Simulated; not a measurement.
# PS, r2SCAN: a self-consistent calculation at fixed positions

Program: an electronic-structure code (development build), plane waves with its own PAW datasets. The system is an isolated atom, molecule or cluster in a periodic box.

## Input

Lengths are in Å, energies in eV and positions fractional. Keys for the starting density, mixing and convergence are left out.

```yaml
crystal:
  lattice:
    - [11.487893, 0.0, 0.0]
    - [0.0, 11.487893, 0.0]
    - [0.0, 0.0, 11.487893]
  atoms:
    - { symbol: P, position: [0.5, 0.5, 0.425095655], spin: 1.0 }
    - { symbol: S, position: [0.5, 0.5, 0.574904345], spin: 1.0 }
kpoints:
  mp_grid: { grid: [1, 1, 1], shift: [0.0, 0.0, 0.0] }
magnetization:
  spin_polarized: true
scf:
  occupations: { method: fermi_dirac }
hamiltonian:
  pseudopotentials: { kind: paw }
  xc: r2scan
basis:
  ecutwfc: 500
total_charge: 1
```

## Result

- Free energy: -1656.8849 eV per cell, -828.4424 eV per atom (its zero depends on the PAW datasets)
- Energy extrapolated to zero smearing: -1656.8849 eV per cell
- Valence electrons: 10
- k-points at the start of the run: 1
- Spin: collinear, with every site's spin moment under 0.01 μB

Electrons near each atom are the smooth valence density's integral over a sphere (radii in Å: P 1.39, S 1.32). The spheres may overlap, only waves up to 11 Å⁻¹ are summed, and the values aren't ionic charges.

| Atom | Electrons |
|---|---|
| P 1 | 4.70 |
| S 2 | 5.52 |

Long-wave Fourier components of the smooth valence density, as its integral over the cell times exp(-iG·r), in electrons:

| h k l | d, Å | Re | Im |
|---|---|---|---|
| 0 0 1 | 11.488 | -8.46 | 0.55 |
| 0 1 0 | 11.488 | -9.44 | 0.00 |
| 1 0 0 | 11.488 | -9.44 | 0.00 |
| 0 1 1 | 8.123 | 7.99 | -0.53 |
| 0 1 -1 | 8.123 | 7.99 | 0.53 |
| 1 0 1 | 8.123 | 7.99 | -0.53 |
| 1 0 -1 | 8.123 | 7.99 | 0.53 |
| 1 1 0 | 8.123 | 8.91 | 0.00 |
| 1 -1 0 | 8.123 | 8.91 | 0.00 |
| 1 1 1 | 6.633 | -7.54 | 0.52 |
| 1 1 -1 | 6.633 | -7.54 | -0.52 |
| 1 -1 1 | 6.633 | -7.54 | 0.52 |
| 1 -1 -1 | 6.633 | -7.54 | -0.52 |
| 0 0 2 | 5.744 | 4.87 | -0.96 |

This state isn't known to be the ground state.
